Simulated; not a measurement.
# Fe4Y2In2, PBE: a self-consistent calculation at fixed positions

Program: an electronic-structure code (development build), plane waves with its own PAW datasets. The cell is a known structure type with other elements put in, then strained and with its atoms displaced. It was generated, and needn't be a real material.

## Input

Lengths are in Å, energies in eV and positions fractional. Keys for the starting density, mixing and convergence are left out.

```yaml
crystal:
  lattice:
    - [2.210359, 3.819612, 0.014555]
    - [-2.198763, 3.812916, -0.005241]
    - [0.039347, 0.010689, 8.751921]
  atoms:
    - { symbol: Fe, position: [0.232757, 0.385093, 0.570947] }
    - { symbol: Fe, position: [0.777989, 0.566274, 0.094804] }
    - { symbol: Fe, position: [0.311452, 0.362503, 0.89194] }
    - { symbol: Fe, position: [0.646118, 0.650982, 0.429247] }
    - { symbol: "Y", position: [0.344849, 0.315114, 0.256498] }
    - { symbol: "Y", position: [0.630581, 0.628688, 0.745313] }
    - { symbol: In, position: [0.976755, 0.93176, 0.032891] }
    - { symbol: In, position: [0.955287, 0.041237, 0.523348] }
kpoints:
  mp_grid: { grid: [5, 5, 2], shift: [0.0, 0.5, 0.0] }
magnetization:
  spin_polarized: false
scf:
  occupations: { method: fermi_dirac, width: 0.0542 }
  lower_state_search: "off"
hamiltonian:
  pseudopotentials: { kind: paw }
  xc: pbe
basis:
  ecutwfc: 420
```

## Result

- Free energy: -36810.5891 eV per cell, -4601.3236 eV per atom (its zero depends on the PAW datasets)
- Energy extrapolated to zero smearing: -36810.4968 eV per cell
- Valence electrons: 112
- k-points at the start of the run: 26
- Spin: not polarised

Electrons near each atom are the smooth valence density's integral over a sphere (radii in Å: Fe 1.40, Y 1.40, In 1.40). The spheres may overlap, only waves up to 11 Å⁻¹ are summed, and the values aren't ionic charges.

| Atom | Electrons |
|---|---|
| Fe 1 | 15.83 |
| Fe 2 | 15.85 |
| Fe 3 | 15.58 |
| Fe 4 | 15.69 |
| Y 5 | 9.03 |
| Y 6 | 9.06 |
| In 7 | 11.85 |
| In 8 | 11.85 |

Long-wave Fourier components of the smooth valence density, as its integral over the cell times exp(-iG·r), in electrons:

| h k l | d, Å | Re | Im |
|---|---|---|---|
| 0 0 1 | 8.752 | -3.88 | 0.33 |
| 0 0 2 | 4.376 | 28.4 | -6.04 |
| 1 0 0 | 3.823 | 0.42 | 1.38 |
| 1 1 0 | 3.816 | -13.7 | 1.23 |
| 0 1 0 | 3.813 | -27.8 | -2.49 |
| 1 0 1 | 3.515 | 18.2 | 0.70 |
| 0 1 -1 | 3.504 | -8.57 | 2.72 |
| 1 1 1 | 3.501 | -9.07 | 8.27 |
| 1 1 -1 | 3.495 | 9.20 | 6.90 |
| 1 0 -1 | 3.492 | -9.78 | 3.99 |
| 0 1 1 | 3.487 | 6.43 | -0.91 |
| 0 0 3 | 2.917 | -12.4 | -2.09 |
| 1 0 2 | 2.892 | 22.3 | -13.3 |
| 0 1 -2 | 2.884 | 2.57 | 3.72 |

This state isn't known to be the ground state.
